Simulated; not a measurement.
# K2HgO2, BLYP: a self-consistent calculation at fixed positions

Program: an electronic-structure code (development build), plane waves with its own PAW datasets. The cell is strained, with displaced atoms. It was generated, and needn't be a real material.

## Input

Lengths are in Å, energies in eV and positions fractional. Keys for the starting density, mixing and convergence are left out.

```yaml
crystal:
  lattice:
    - [0.032744, 3.992314, 0.031575]
    - [3.981457, 0.032744, 0.002274]
    - [2.003083, 1.956741, -6.994308]
  atoms:
    - { symbol: K, position: [0.323049, 0.317102, 0.324563] }
    - { symbol: K, position: [0.652619, 0.663502, 0.658177] }
    - { symbol: Hg, position: [0.964485, 0.979663, 0.005567] }
    - { symbol: O, position: [0.147533, 0.131322, 0.728908] }
    - { symbol: O, position: [0.855855, 0.868834, 0.293615] }
kpoints:
  mp_grid: { grid: [5, 5, 3], shift: [0.0, 0.0, 0.0] }
magnetization:
  spin_polarized: false
scf:
  occupations: { method: fermi_dirac }
  lower_state_search: "off"
hamiltonian:
  pseudopotentials: { kind: paw }
  xc: blyp
basis:
  ecutwfc: 420
```

## Result

- Free energy: -18067.3544 eV per cell, -3613.4709 eV per atom (its zero depends on the PAW datasets)
- Energy extrapolated to zero smearing: -18067.3544 eV per cell
- Valence electrons: 50
- k-points at the start of the run: 38
- Spin: not polarised

Electrons near each atom are the smooth valence density's integral over a sphere (radii in Å: K 1.40, Hg 1.40, O 0.95). The spheres may overlap, only waves up to 11 Å⁻¹ are summed, and the values aren't ionic charges.

| Atom | Electrons |
|---|---|
| K 1 | 7.86 |
| K 2 | 7.87 |
| Hg 3 | 18.83 |
| O 4 | 5.59 |
| O 5 | 5.57 |

Long-wave Fourier components of the smooth valence density, as the integral over the cell of the density times exp(-iG·r), in electrons:

| h k l | d, Å | Re | Im |
|---|---|---|---|
| 0 0 1 | 7.011 | 7.84 | -0.89 |
| 1 0 0 | 3.855 | 14.5 | 2.75 |
| 0 1 0 | 3.831 | 16.0 | 1.55 |
| 0 1 1 | 3.829 | 14.2 | 0.17 |
| 1 0 1 | 3.823 | 15.3 | 1.41 |
| 0 0 2 | 3.505 | -1.09 | -0.29 |
| 1 0 -1 | 3.059 | 14.3 | 2.98 |
| 0 1 -1 | 3.032 | 14.8 | 1.56 |
| 0 1 2 | 3.029 | 14.3 | 3.63 |
| 1 0 2 | 3.012 | 14.5 | 4.98 |
| 1 1 1 | 2.842 | 29.3 | 4.81 |
| 1 -1 0 | 2.796 | 29.5 | 1.18 |
| 1 1 0 | 2.645 | 4.30 | 3.18 |
| 1 1 2 | 2.623 | 4.54 | 2.30 |

This state isn't known to be the ground state.
